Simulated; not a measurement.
# BiPd2CoRbClO4, a composed functional: a self-consistent calculation at fixed positions

Program: an electronic-structure code (development build), plane waves with its own PAW datasets. The cell is a stack of two films. It was generated, and needn't be a real material.

## Input

Lengths are in Å, energies in eV and positions fractional. Keys for the starting density, mixing and convergence are left out.

```yaml
crystal:
  lattice:
    - [5.004578, 0.063956, -0.086892]
    - [2.557676, 4.433985, -0.056276]
    - [-0.154425, -0.02633, 9.055146]
  atoms:
    - { symbol: Bi, position: [0.835737, 0.295328, 0.047859] }
    - { symbol: Pd, position: [0.17705, 0.600449, 0.123498] }
    - { symbol: Pd, position: [0.845019, 0.264235, 0.315546] }
    - { symbol: Co, position: [0.48268, 0.974666, 0.225081] }
    - { symbol: Rb, position: [0.533325, 0.664773, 0.785778] }
    - { symbol: Cl, position: [0.877381, 0.970319, 0.491298] }
    - { symbol: O, position: [0.031687, 0.145906, 0.574305] }
    - { symbol: O, position: [0.015176, 0.655402, 0.56858] }
    - { symbol: O, position: [0.524091, 0.168503, 0.580607] }
    - { symbol: O, position: [0.221096, 0.29432, 0.858208] }
kpoints:
  mp_grid: { grid: [4, 4, 2], shift: [0.5, 0.0, 0.0] }
magnetization:
  spin_polarized: false
scf:
  occupations: { method: methfessel_paxton, width: 0.0544 }
  lower_state_search: "off"
hamiltonian:
  pseudopotentials: { kind: paw }
  xc: { exchange: { b88: 0.51, pbe: 0.49 }, correlation: pbesol }
basis:
  ecutwfc: 420
```

## Result

- Free energy: -38178.7750 eV per cell, -3817.8775 eV per atom (its zero depends on the PAW datasets)
- Energy extrapolated to zero smearing: -38178.7752 eV per cell
- Valence electrons: 108
- k-points at the start of the run: 16
- Spin: not polarised

Electrons near each atom are the smooth valence density's integral over a sphere (radii in Å: Bi 1.40, Pd 1.40, Co 1.39, Rb 1.40, Cl 1.28, O 0.95). The spheres may overlap, only waves up to 11 Å⁻¹ are summed, and the values aren't ionic charges.

| Atom | Electrons |
|---|---|
| Bi 1 | 12.83 |
| Pd 2 | 17.01 |
| Pd 3 | 17.42 |
| Co 4 | 15.92 |
| Rb 5 | 7.50 |
| Cl 6 | 7.78 |
| O 7 | 5.63 |
| O 8 | 5.68 |
| O 9 | 5.48 |
| O 10 | 5.31 |

Long-wave Fourier components of the smooth valence density, as its integral over the cell times exp(-iG·r), in electrons:

| h k l | d, Å | Re | Im |
|---|---|---|---|
| 0 0 1 | 9.051 | 4.53 | -27.7 |
| 0 0 2 | 4.526 | -7.24 | -19.0 |
| 0 1 0 | 4.401 | 1.18 | -17.4 |
| 1 1 0 | 4.396 | 4.22 | -3.07 |
| 1 0 0 | 4.302 | 9.06 | 4.90 |
| 1 1 -1 | 4.006 | -0.24 | 0.52 |
| 0 1 -1 | 3.966 | -9.91 | 9.96 |
| 0 1 1 | 3.950 | -22.2 | -3.27 |
| 1 0 -1 | 3.927 | -10.4 | -8.65 |
| 1 1 1 | 3.905 | -3.20 | -6.21 |
| 1 0 1 | 3.845 | 1.66 | -12.5 |
| 1 1 -2 | 3.206 | -6.94 | 9.55 |
| 0 1 -2 | 3.163 | -18.0 | -6.20 |
| 1 0 -2 | 3.161 | 31.6 | 4.80 |

This state isn't known to be the ground state.
